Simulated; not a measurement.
# K2F2Si2O8, a composed functional: a self-consistent calculation at fixed positions

Program: an electronic-structure code (development build), plane waves with its own PAW datasets. The cell is a known structure type with other elements put in, at an estimated volume, with no exact symmetry. It was generated, and needn't be a real material.

## Input

Lengths are in Å, energies in eV and positions fractional. Keys for the starting density, mixing and convergence are left out.

```yaml
crystal:
  lattice:
    - [2.53010689, 4.20116518, -0.02705617]
    - [-2.54576549, 4.21020627, 0.10009835]
    - [-0.21466224, 0.07119291, 9.07177265]
  atoms:
    - { symbol: K, position: [0.994249, 0.99994, 0.253085] }
    - { symbol: K, position: [0.032735, 0.968508, 0.74798] }
    - { symbol: F, position: [0.357809, 0.30969, 0.072357] }
    - { symbol: F, position: [0.644305, 0.681224, 0.55739] }
    - { symbol: Si, position: [0.333381, 0.37222, 0.436841] }
    - { symbol: Si, position: [0.692205, 0.634208, 0.947918] }
    - { symbol: O, position: [0.599426, 0.422109, 0.993785] }
    - { symbol: O, position: [0.972572, 0.622966, 0.985303] }
    - { symbol: O, position: [0.381765, 0.967332, 0.003817] }
    - { symbol: O, position: [0.00703, 0.635566, 0.494548] }
    - { symbol: O, position: [0.622201, 0.377457, 0.47968] }
    - { symbol: O, position: [0.396151, 0.005156, 0.495425] }
    - { symbol: O, position: [0.33088, 0.357529, 0.264371] }
    - { symbol: O, position: [0.671717, 0.653197, 0.762156] }
kpoints:
  mp_grid: { grid: [4, 4, 2], shift: [0.0, 0.0, 0.5] }
magnetization:
  spin_polarized: false
scf:
  occupations: { method: fermi_dirac }
  lower_state_search: "off"
hamiltonian:
  pseudopotentials: { kind: paw }
  xc: { exchange: { pbe: 0.78, slater: 0.22 }, correlation: vwn5 }
basis:
  ecutwfc: 420
```

## Result

- Free energy: -10543.3478 eV per cell, -753.0963 eV per atom (its zero depends on the PAW datasets)
- Energy extrapolated to zero smearing: -10543.1720 eV per cell
- Valence electrons: 88
- k-points at the start of the run: 16
- Spin: not polarised

Electrons near each atom are the smooth valence density's integral over a sphere (radii in Å: K 1.40, F 0.96, Si 1.40, O 0.95). The spheres may overlap, only waves up to 11 Å⁻¹ are summed, and the values aren't ionic charges.

| Atom | Electrons |
|---|---|
| K 1 | 7.84 |
| K 2 | 7.83 |
| F 3 | 6.47 |
| F 4 | 6.54 |
| Si 5 | 7.80 |
| Si 6 | 9.38 |
| O 7 | 5.91 |
| O 8 | 5.92 |
| O 9 | 5.53 |
| O 10 | 5.69 |
| O 11 | 5.82 |
| O 12 | 5.61 |
| O 13 | 5.75 |
| O 14 | 5.63 |

Long-wave Fourier components of the smooth valence density, as its integral over the cell times exp(-iG·r), in electrons:

| h k l | d, Å | Re | Im |
|---|---|---|---|
| 0 0 1 | 9.063 | -0.42 | -1.26 |
| 0 0 2 | 4.531 | 19.1 | -0.94 |
| 0 1 0 | 4.349 | -6.16 | 3.89 |
| 1 0 0 | 4.337 | -6.65 | -0.15 |
| 1 1 0 | 4.205 | -2.92 | -0.40 |
| 0 1 1 | 4.000 | -16.2 | -4.54 |
| 1 0 -1 | 3.964 | 12.0 | -5.74 |
| 1 0 1 | 3.863 | -12.1 | -3.27 |
| 0 1 -1 | 3.846 | 13.9 | -4.81 |
| 1 1 1 | 3.839 | 13.7 | 2.01 |
| 1 1 -1 | 3.791 | -14.8 | 3.39 |
| 0 1 2 | 3.219 | -14.2 | 0.72 |
| 1 0 -2 | 3.186 | -14.4 | -1.23 |
| 1 1 2 | 3.108 | -15.0 | 1.31 |

This state isn't known to be the ground state.
